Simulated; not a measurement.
# Se4Cm2, r2SCAN +U with spin-orbit coupling: a self-consistent calculation at fixed positions

Program: an electronic-structure code (development build), plane waves with its own PAW datasets. The cell is a known structure type with other elements put in, then strained and with its atoms displaced. It was generated, and needn't be a real material.

## Input

Lengths are in Å, energies in eV and positions fractional. Keys for the starting density, mixing and convergence are left out.

```yaml
crystal:
  lattice:
    - [4.08982, 0.016573, -0.014186]
    - [0.016573, 4.087286, -0.089131]
    - [-0.028943, -0.181848, 8.248666]
  atoms:
    - { symbol: Se, position: [0.994457, 0.007055, 0.002394] }
    - { symbol: Se, position: [0.498767, 0.511522, 0.99572] }
    - { symbol: Se, position: [0.488962, 0.007702, 0.63797] }
    - { symbol: Se, position: [0.985442, 0.499386, 0.366371] }
    - { symbol: Cm, position: [0.490266, 0.997937, 0.271418] }
    - { symbol: Cm, position: [0.998757, 0.50117, 0.730685] }
kpoints:
  mp_grid: { grid: [5, 5, 3], shift: [0.5, 0.0, 0.0] }
magnetization:
  noncollinear: true
  spin_orbit: true
scf:
  occupations: { method: fermi_dirac }
hamiltonian:
  pseudopotentials: { kind: paw_fr }
  xc: r2scan
  hubbard:
    projectors: all-electron-ortho-atomic
    sites: [{ species: Cm, l: f, u_eff: 1.87 }]
basis:
  ecutwfc: 500
```

## Result

- Free energy: -54248.1733 eV per cell, -9041.3622 eV per atom (its zero depends on the PAW datasets)
- Energy extrapolated to zero smearing: -54248.0537 eV per cell
- Valence electrons: 100
- k-points at the start of the run: 38
- Spin: spinor wavefunctions, with every site's spin moment under 0.01 μB

Electrons near each atom are the smooth valence density's integral over a sphere (radii in Å: Se 1.40, Cm 1.40). The spheres may overlap, only waves up to 11 Å⁻¹ are summed, and the values aren't ionic charges.

| Atom | Electrons |
|---|---|
| Se 1 | 15.01 |
| Se 2 | 15.01 |
| Se 3 | 15.17 |
| Se 4 | 15.17 |
| Cm 5 | 15.32 |
| Cm 6 | 15.33 |

Eigenvalues of the Hubbard occupation matrices (spin and orbital together):

- Cm 5 5f: 0.02 0.02 0.03 0.03 0.03 0.03 0.60 0.60 0.99 0.99 0.99 0.99 0.99 0.99
- Cm 6 5f: 0.03 0.03 0.03 0.03 0.04 0.04 0.59 0.59 0.99 0.99 0.99 0.99 0.99 0.99

Long-wave Fourier components of the smooth valence density, as its integral over the cell times exp(-iG·r), in electrons:

| h k l | d, Å | Re | Im |
|---|---|---|---|
| 0 0 1 | 8.243 | 6.10 | 0.48 |
| 0 0 2 | 4.121 | -1.91 | 0.72 |
| 1 0 0 | 4.090 | 0.00 | -0.04 |
| 0 1 0 | 4.084 | 0.00 | -0.05 |
| 0 1 -1 | 3.725 | -0.33 | 5.52 |
| 1 0 -1 | 3.673 | -0.81 | -3.47 |
| 1 0 1 | 3.654 | 0.63 | 3.85 |
| 0 1 1 | 3.598 | 0.58 | -3.74 |
| 0 1 -2 | 2.967 | 0.05 | 17.9 |
| 1 0 -2 | 2.913 | 2.04 | -14.9 |
| 1 1 0 | 2.901 | -18.5 | -2.73 |
| 1 0 2 | 2.893 | -1.02 | 16.4 |
| 1 -1 0 | 2.879 | -18.4 | -1.07 |
| 0 1 2 | 2.840 | -1.01 | -17.0 |

This state isn't known to be the ground state. An open f shell has many self-consistent states, and a run often ends in a higher one.
